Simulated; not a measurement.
# SnSb, a composed functional: a self-consistent calculation at fixed positions

Program: an electronic-structure code (development build), plane waves with its own PAW datasets. The cell is a known structure type with other elements put in, at an estimated volume, with no exact symmetry. It was generated, and needn't be a real material.

## Input

Lengths are in Å, energies in eV and positions fractional. Keys for the starting density, mixing and convergence are left out.

```yaml
crystal:
  lattice:
    - [-0.10073728, 3.0058241, 3.04311286]
    - [2.9691246, -0.02756339, 2.96993897]
    - [2.97346955, 2.93699516, -0.03190934]
  atoms:
    - { symbol: Sn, position: [0.004563, 0.006933, 0.001199] }
    - { symbol: Sb, position: [0.507821, 0.513271, 0.492143] }
kpoints:
  mp_grid: { grid: [5, 5, 5], shift: [0.5, 0.0, 0.0] }
magnetization:
  spin_polarized: false
scf:
  occupations: { method: fermi_dirac }
  lower_state_search: "off"
hamiltonian:
  pseudopotentials: { kind: paw }
  xc: { exchange: { slater: 0.41, pbe: 0.59 }, correlation: pbesol }
basis:
  ecutwfc: 420
```

## Result

- Free energy: -12360.5945 eV per cell, -6180.2972 eV per atom (its zero depends on the PAW datasets)
- Energy extrapolated to zero smearing: -12360.5789 eV per cell
- Valence electrons: 29
- k-points at the start of the run: 63
- Spin: not polarised

Electrons near each atom are the smooth valence density's integral over a sphere (radii in Å: Sn 1.40, Sb 1.40). The spheres may overlap, only waves up to 11 Å⁻¹ are summed, and the values aren't ionic charges.

| Atom | Electrons |
|---|---|
| Sn 1 | 12.23 |
| Sb 2 | 13.13 |

Long-wave Fourier components of the smooth valence density, as its integral over the cell times exp(-iG·r), in electrons:

| h k l | d, Å | Re | Im |
|---|---|---|---|
| 1 0 0 | 3.568 | -0.80 | 0.23 |
| 0 0 1 | 3.461 | -0.78 | -0.56 |
| 0 1 0 | 3.456 | -0.77 | 0.43 |
| 1 1 1 | 3.413 | -0.78 | 0.10 |
| 1 1 0 | 3.021 | 17.0 | -1.77 |
| 0 1 1 | 3.019 | 17.1 | -0.72 |
| 1 0 1 | 2.984 | 16.9 | -0.29 |
| 1 0 -1 | 2.173 | 12.2 | -0.75 |
| 1 -1 0 | 2.157 | 12.1 | 0.30 |
| 2 1 1 | 2.137 | 11.9 | -1.45 |
| 0 1 -1 | 2.109 | 11.7 | -1.02 |
| 1 2 1 | 2.100 | 11.6 | -1.71 |
| 1 1 2 | 2.089 | 11.6 | -0.69 |
| 1 -1 -1 | 1.855 | -0.62 | 0.19 |

This state isn't known to be the ground state.
